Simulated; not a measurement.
# BSi2Ni6, PBEsol: a self-consistent calculation at fixed positions

Program: an electronic-structure code (development build), plane waves with its own PAW datasets. The cell matches entry 1511270 of the Crystallography Open Database, at 1.027 times its volume per atom.

## Input

Lengths are in Å, energies in eV and positions fractional. Keys for the starting density, mixing and convergence are left out.

```yaml
crystal:
  lattice:
    - [6.15981, 0.0, 0.0]
    - [-3.079905, 5.334557, 0.0]
    - [0.0, 0.0, 2.920991]
  atoms:
    - { symbol: B, position: [0.0, 0.0, 0.5] }
    - { symbol: Si, position: [0.3333, 0.6667, 0.0] }
    - { symbol: Si, position: [0.6667, 0.3333, 0.0] }
    - { symbol: Ni, position: [0.608, 0.0, 0.5] }
    - { symbol: Ni, position: [0.392, 0.392, 0.5] }
    - { symbol: Ni, position: [0.0, 0.608, 0.5] }
    - { symbol: Ni, position: [0.247, 0.0, 0.0] }
    - { symbol: Ni, position: [0.753, 0.753, 0.0] }
    - { symbol: Ni, position: [0.0, 0.247, 0.0] }
kpoints:
  mp_grid: { grid: [4, 4, 6], shift: [0.0, 0.0, 0.0] }
magnetization:
  spin_polarized: false
scf:
  occupations: { method: gaussian, width: 0.0689 }
  lower_state_search: "off"
hamiltonian:
  pseudopotentials: { kind: paw }
  xc: pbesol
basis:
  ecutwfc: 420
```

## Result

- Free energy: -36230.0772 eV per cell, -4025.5641 eV per atom (its zero depends on the PAW datasets)
- Energy extrapolated to zero smearing: -36230.0720 eV per cell
- Valence electrons: 119
- k-points at the start of the run: 28
- Spin: not polarised

Electrons near each atom are the smooth valence density's integral over a sphere (radii in Å: B 1.15, Si 1.40, Ni 1.38). The spheres may overlap, only waves up to 11 Å⁻¹ are summed, and the values aren't ionic charges.

| Atom | Electrons |
|---|---|
| B 1 | 2.94 |
| Si 2 | 3.90 |
| Si 3 | 3.90 |
| Ni 4 | 18.02 |
| Ni 5 | 18.02 |
| Ni 6 | 18.02 |
| Ni 7 | 18.14 |
| Ni 8 | 18.14 |
| Ni 9 | 18.14 |

Long-wave Fourier components of the smooth valence density, as its integral over the cell times exp(-iG·r), in electrons:

| h k l | d, Å | Re | Im |
|---|---|---|---|
| 1 0 0 | 5.335 | 7.50 | 0.00 |
| 0 1 0 | 5.335 | 7.50 | 0.00 |
| 1 -1 0 | 5.335 | 7.50 | 0.00 |
| 1 1 0 | 3.080 | -28.2 | 3.72 |
| 2 -1 0 | 3.080 | -28.2 | -3.72 |
| 1 -2 0 | 3.080 | -28.2 | 3.72 |
| 0 0 1 | 2.921 | 0.66 | 0.00 |
| 2 0 0 | 2.667 | 5.85 | 0.00 |
| 0 2 0 | 2.667 | 5.85 | 0.00 |
| 2 -2 0 | 2.667 | 5.85 | 0.00 |
| 0 1 1 | 2.562 | 18.3 | 0.00 |
| 0 1 -1 | 2.562 | 18.3 | 0.00 |
| 1 0 1 | 2.562 | 18.3 | 0.00 |
| 1 0 -1 | 2.562 | 18.3 | 0.00 |

This state isn't known to be the ground state.
